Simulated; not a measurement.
# LiSnTeO6, revPBE: a self-consistent calculation at fixed positions

Program: an electronic-structure code (development build), plane waves with its own PAW datasets. The cell is a crystal's, with a point defect. It was generated, and needn't be a real material.

## Input

Lengths are in Å, energies in eV and positions fractional. Keys for the starting density, mixing and convergence are left out.

```yaml
crystal:
  lattice:
    - [2.594805, 4.491271, -0.031397]
    - [-2.566184, 4.474747, -0.016015]
    - [-0.024252, -3.014854, 4.927788]
  atoms:
    - { symbol: Li, position: [0.019906, 0.04746, 0.076885] }
    - { symbol: Sn, position: [0.516219, 0.510129, 0.528722] }
    - { symbol: Te, position: [0.814247, 0.831719, 0.459662] }
    - { symbol: O, position: [0.891032, 0.623584, 0.714265] }
    - { symbol: O, position: [0.253049, 0.878969, 0.751005] }
    - { symbol: O, position: [0.597007, 0.251511, 0.731256] }
    - { symbol: O, position: [0.092093, 0.473318, 0.265729] }
    - { symbol: O, position: [0.708516, 0.114739, 0.30638] }
    - { symbol: O, position: [0.459727, 0.712939, 0.287785] }
kpoints:
  mp_grid: { grid: [4, 4, 4], shift: [0.5, 0.0, 0.5] }
magnetization:
  spin_polarized: false
scf:
  occupations: { method: fermi_dirac }
  lower_state_search: "off"
hamiltonian:
  pseudopotentials: { kind: paw }
  xc: revpbe
total_charge: -1
basis:
  ecutwfc: 420
```

## Result

- Free energy: -16621.1649 eV per cell, -1846.7961 eV per atom (its zero depends on the PAW datasets)
- Energy extrapolated to zero smearing: -16621.1649 eV per cell
- Valence electrons: 70
- k-points at the start of the run: 32
- Spin: not polarised

Electrons near each atom are the smooth valence density's integral over a sphere (radii in Å: Li 1.40, Sn 1.40, Te 1.40, O 0.95). The spheres may overlap, only waves up to 11 Å⁻¹ are summed, and the values aren't ionic charges.

| Atom | Electrons |
|---|---|
| Li 1 | 2.75 |
| Sn 2 | 13.60 |
| Te 3 | 15.36 |
| O 4 | 5.78 |
| O 5 | 5.70 |
| O 6 | 5.75 |
| O 7 | 5.80 |
| O 8 | 5.99 |
| O 9 | 5.86 |

Long-wave Fourier components of the smooth valence density, as its integral over the cell times exp(-iG·r), in electrons:

| h k l | d, Å | Re | Im |
|---|---|---|---|
| 0 0 1 | 4.912 | -26.1 | -1.59 |
| 1 1 -1 | 4.301 | -4.67 | -13.8 |
| 1 0 0 | 4.278 | -5.82 | 13.2 |
| 0 1 0 | 4.269 | -4.87 | 12.9 |
| 1 0 -1 | 3.849 | 5.95 | -10.8 |
| 0 1 -1 | 3.816 | 5.31 | -9.12 |
| 1 1 0 | 3.812 | 5.96 | 9.15 |
| 1 1 -2 | 2.861 | 7.12 | 6.53 |
| 0 1 1 | 2.840 | 5.82 | -9.38 |
| 1 0 1 | 2.832 | 8.03 | -12.5 |
| 2 1 -1 | 2.593 | 6.96 | -0.01 |
| 1 -1 0 | 2.580 | 4.66 | -0.24 |
| 1 2 -1 | 2.579 | 4.51 | -1.12 |
| 1 0 -2 | 2.475 | 1.91 | 6.11 |

This state isn't known to be the ground state.
